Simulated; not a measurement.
# NF, a composed functional: a self-consistent calculation at fixed positions

Program: an electronic-structure code (development build), plane waves with its own PAW datasets. The system is an isolated atom, molecule or cluster in a periodic box.

## Input

Lengths are in Å, energies in eV and positions fractional. Keys for the starting density, mixing and convergence are left out.

```yaml
crystal:
  lattice:
    - [9.583231, 0.0, 0.0]
    - [0.0, 9.583231, 0.0]
    - [0.0, 0.0, 9.583231]
  atoms:
    - { symbol: "N", position: [0.5, 0.5, 0.407180232], spin: 1.0 }
    - { symbol: F, position: [0.5, 0.5, 0.592819768], spin: 1.0 }
kpoints:
  mp_grid: { grid: [1, 1, 1], shift: [0.0, 0.0, 0.0] }
magnetization:
  spin_polarized: true
scf:
  occupations: { method: gaussian, width: 0.0667 }
hamiltonian:
  pseudopotentials: { kind: paw }
  xc:
    exchange: { pbe: { weight: 1.0, kappa: 0.517, mu: 0.2717 } }
    correlation: pbesol
basis:
  ecutwfc: 420
```

## Result

- Free energy: -1190.7831 eV per cell, -595.3915 eV per atom (its zero depends on the PAW datasets)
- Energy extrapolated to zero smearing: -1190.7831 eV per cell
- Valence electrons: 12
- k-points at the start of the run: 1
- Spin: collinear
- Total spin moment of the cell: about 2.0 μB

Electrons near each atom are the smooth valence density's integral over a sphere (radii in Å: N 1.02, F 0.96). The spheres may overlap, only waves up to 11 Å⁻¹ are summed, and the values aren't ionic charges. The spin moments are the program's own, from other spheres that don't overlap.

| Atom | Electrons | Spin moment, μB |
|---|---|---|
| N 1 | 3.99 | 1.36 |
| F 2 | 6.44 | 0.02 |

Long-wave Fourier components of the smooth valence density, as its integral over the cell times exp(-iG·r), in electrons:

| h k l | d, Å | Re | Im |
|---|---|---|---|
| 0 0 1 | 9.583 | -9.66 | 1.31 |
| 0 1 0 | 9.583 | -11.5 | 0.00 |
| 1 0 0 | 9.583 | -11.5 | 0.00 |
| 0 1 1 | 6.776 | 9.30 | -1.30 |
| 0 1 -1 | 6.776 | 9.30 | 1.30 |
| 1 0 1 | 6.776 | 9.30 | -1.30 |
| 1 0 -1 | 6.776 | 9.30 | 1.30 |
| 1 1 0 | 6.776 | 11.1 | 0.00 |
| 1 -1 0 | 6.776 | 11.1 | 0.00 |
| 1 1 1 | 5.533 | -8.96 | 1.30 |
| 1 1 -1 | 5.533 | -8.96 | -1.30 |
| 1 -1 1 | 5.533 | -8.96 | 1.30 |
| 1 -1 -1 | 5.533 | -8.96 | -1.30 |
| 0 0 2 | 4.792 | 4.08 | -2.19 |

This state isn't known to be the ground state.
